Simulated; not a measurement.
# Cu10Gd2, PBE: a self-consistent calculation at fixed positions

Program: an electronic-structure code (development build), plane waves with its own PAW datasets. The cell matches entry 1524183 of the Crystallography Open Database, at 0.972 times its volume per atom.

## Input

Lengths are in Å, energies in eV and positions fractional. Keys for the starting density, mixing and convergence are left out.

```yaml
crystal:
  lattice:
    - [2.49410918, 4.31991992, 0.0]
    - [7.48232754, -4.31991992, 0.0]
    - [0.0, 0.0, 4.06308016]
  atoms:
    - { symbol: Cu, position: [0.0, 0.3333, 0.0] }
    - { symbol: Cu, position: [0.5, 0.8333, 0.0] }
    - { symbol: Cu, position: [0.49995, 0.16665, 0.0] }
    - { symbol: Cu, position: [0.99995, 0.66665, 0.0] }
    - { symbol: Cu, position: [0.25, 0.25, 0.5] }
    - { symbol: Cu, position: [0.75, 0.75, 0.5] }
    - { symbol: Cu, position: [0.0, 0.5, 0.5] }
    - { symbol: Cu, position: [0.5, 0.0, 0.5] }
    - { symbol: Cu, position: [0.25, 0.75, 0.5] }
    - { symbol: Cu, position: [0.75, 0.25, 0.5] }
    - { symbol: Gd, position: [0.0, 0.0, 0.0] }
    - { symbol: Gd, position: [0.5, 0.5, 0.0] }
kpoints:
  mp_grid: { grid: [4, 2, 5], shift: [0.0, 0.5, 0.0] }
magnetization:
  spin_polarized: true
scf:
  occupations: { method: fermi_dirac }
hamiltonian:
  pseudopotentials: { kind: paw }
  xc: pbe
basis:
  ecutwfc: 420
```

## Result

- Free energy: -84918.3609 eV per cell, -7076.5301 eV per atom (its zero depends on the PAW datasets)
- Energy extrapolated to zero smearing: -84918.2210 eV per cell
- Valence electrons: 226
- k-points at the start of the run: 12
- Spin: collinear

Electrons near each atom are the smooth valence density's integral over a sphere (radii in Å: Cu 1.40, Gd 1.40). The spheres may overlap, only waves up to 11 Å⁻¹ are summed, and the values aren't ionic charges. The spin moments are the program's own, from other spheres that don't overlap.

| Atom | Electrons | Spin moment, μB |
|---|---|---|
| Cu 1 | 18.83 | 0.02 |
| Cu 2 | 18.83 | 0.02 |
| Cu 3 | 18.83 | 0.02 |
| Cu 4 | 18.83 | 0.02 |
| Cu 5 | 18.90 | 0.04 |
| Cu 6 | 18.90 | 0.04 |
| Cu 7 | 18.90 | 0.03 |
| Cu 8 | 18.90 | 0.03 |
| Cu 9 | 18.89 | 0.04 |
| Cu 10 | 18.89 | 0.04 |
| Gd 11 | 15.74 | 6.98 |
| Gd 12 | 15.74 | 6.98 |

Long-wave Fourier components of the smooth valence density, as its integral over the cell times exp(-iG·r), in electrons:

| h k l | d, Å | Re | Im |
|---|---|---|---|
| 0 2 0 | 4.320 | -39.6 | -0.01 |
| 1 1 0 | 4.320 | -39.6 | -0.01 |
| 1 -1 0 | 4.320 | -39.6 | 0.00 |
| 0 0 1 | 4.063 | -6.66 | 0.00 |
| 0 2 1 | 2.960 | 20.6 | -0.01 |
| 0 2 -1 | 2.960 | 20.6 | -0.01 |
| 1 1 1 | 2.960 | 20.6 | -0.01 |
| 1 1 -1 | 2.960 | 20.6 | -0.01 |
| 1 -1 1 | 2.960 | 20.6 | 0.00 |
| 1 -1 -1 | 2.960 | 20.6 | 0.00 |
| 1 3 0 | 2.494 | 43.7 | 0.03 |
| 1 -3 0 | 2.494 | 43.7 | -0.02 |
| 2 0 0 | 2.494 | 43.7 | 0.02 |
| 0 4 0 | 2.160 | 62.6 | -0.02 |

This state isn't known to be the ground state.
